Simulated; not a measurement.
# F6Cs2Cu, PBE: a self-consistent calculation at fixed positions

Program: an electronic-structure code (development build), plane waves with its own PAW datasets. The cell is strained, with displaced atoms. It was generated, and needn't be a real material.

## Input

Lengths are in Å, energies in eV and positions fractional. Keys for the starting density, mixing and convergence are left out.

```yaml
crystal:
  lattice:
    - [-3.183093, 3.117359, 4.447374]
    - [3.246202, -3.187774, 4.541854]
    - [3.083031, 3.087713, -4.497199]
  atoms:
    - { symbol: F, position: [0.209957, 0.200018, 0.002878] }
    - { symbol: F, position: [0.797628, 0.800342, 0.001989] }
    - { symbol: F, position: [0.196294, 0.199325, 0.390781] }
    - { symbol: F, position: [0.194718, 0.799229, 0.991643] }
    - { symbol: F, position: [0.80649, 0.799318, 0.605029] }
    - { symbol: F, position: [0.813719, 0.198196, 0.007923] }
    - { symbol: Cs, position: [0.745553, 0.245387, 0.49071] }
    - { symbol: Cs, position: [0.250239, 0.735951, 0.494207] }
    - { symbol: Cu, position: [0.000326, 0.999797, 0.996689] }
kpoints:
  mp_grid: { grid: [4, 4, 4], shift: [0.0, 0.0, 0.5] }
magnetization:
  spin_polarized: false
scf:
  occupations: { method: cold, width: 0.0145 }
  lower_state_search: "off"
hamiltonian:
  pseudopotentials: { kind: paw }
  xc: pbe
basis:
  ecutwfc: 420
```

## Result

- Free energy: -22817.4155 eV per cell, -2535.2684 eV per atom (its zero depends on the PAW datasets)
- Energy extrapolated to zero smearing: -22817.4156 eV per cell
- Valence electrons: 79
- k-points at the start of the run: 32
- Spin: not polarised

Electrons near each atom are the smooth valence density's integral over a sphere (radii in Å: F 0.96, Cs 1.40, Cu 1.40). The spheres may overlap, only waves up to 11 Å⁻¹ are summed, and the values aren't ionic charges.

| Atom | Electrons |
|---|---|
| F 1 | 6.68 |
| F 2 | 6.67 |
| F 3 | 6.71 |
| F 4 | 6.68 |
| F 5 | 6.71 |
| F 6 | 6.71 |
| Cs 7 | 6.69 |
| Cs 8 | 6.69 |
| Cu 9 | 21.48 |

Long-wave Fourier components of the smooth valence density, as its integral over the cell times exp(-iG·r), in electrons:

| h k l | d, Å | Re | Im |
|---|---|---|---|
| 0 1 0 | 5.207 | 28.6 | 0.05 |
| 0 1 -1 | 5.142 | 30.6 | -0.26 |
| 1 0 -1 | 5.140 | 28.7 | -0.62 |
| 1 0 0 | 5.068 | 29.2 | -0.29 |
| 1 -1 0 | 4.501 | 21.2 | 0.31 |
| 1 1 -1 | 4.494 | 20.4 | -0.98 |
| 0 0 1 | 4.360 | 21.2 | -0.45 |
| 0 2 -1 | 3.214 | 14.7 | -0.09 |
| 1 -1 -1 | 3.163 | 14.4 | -0.49 |
| 2 0 -1 | 3.147 | 14.0 | -0.06 |
| 1 1 -2 | 3.132 | 14.2 | -0.78 |
| 1 1 0 | 3.127 | 13.9 | 0.52 |
| 1 -1 1 | 3.101 | 15.2 | 0.11 |
| 1 -2 0 | 2.736 | 11.6 | 0.15 |

This state isn't known to be the ground state.
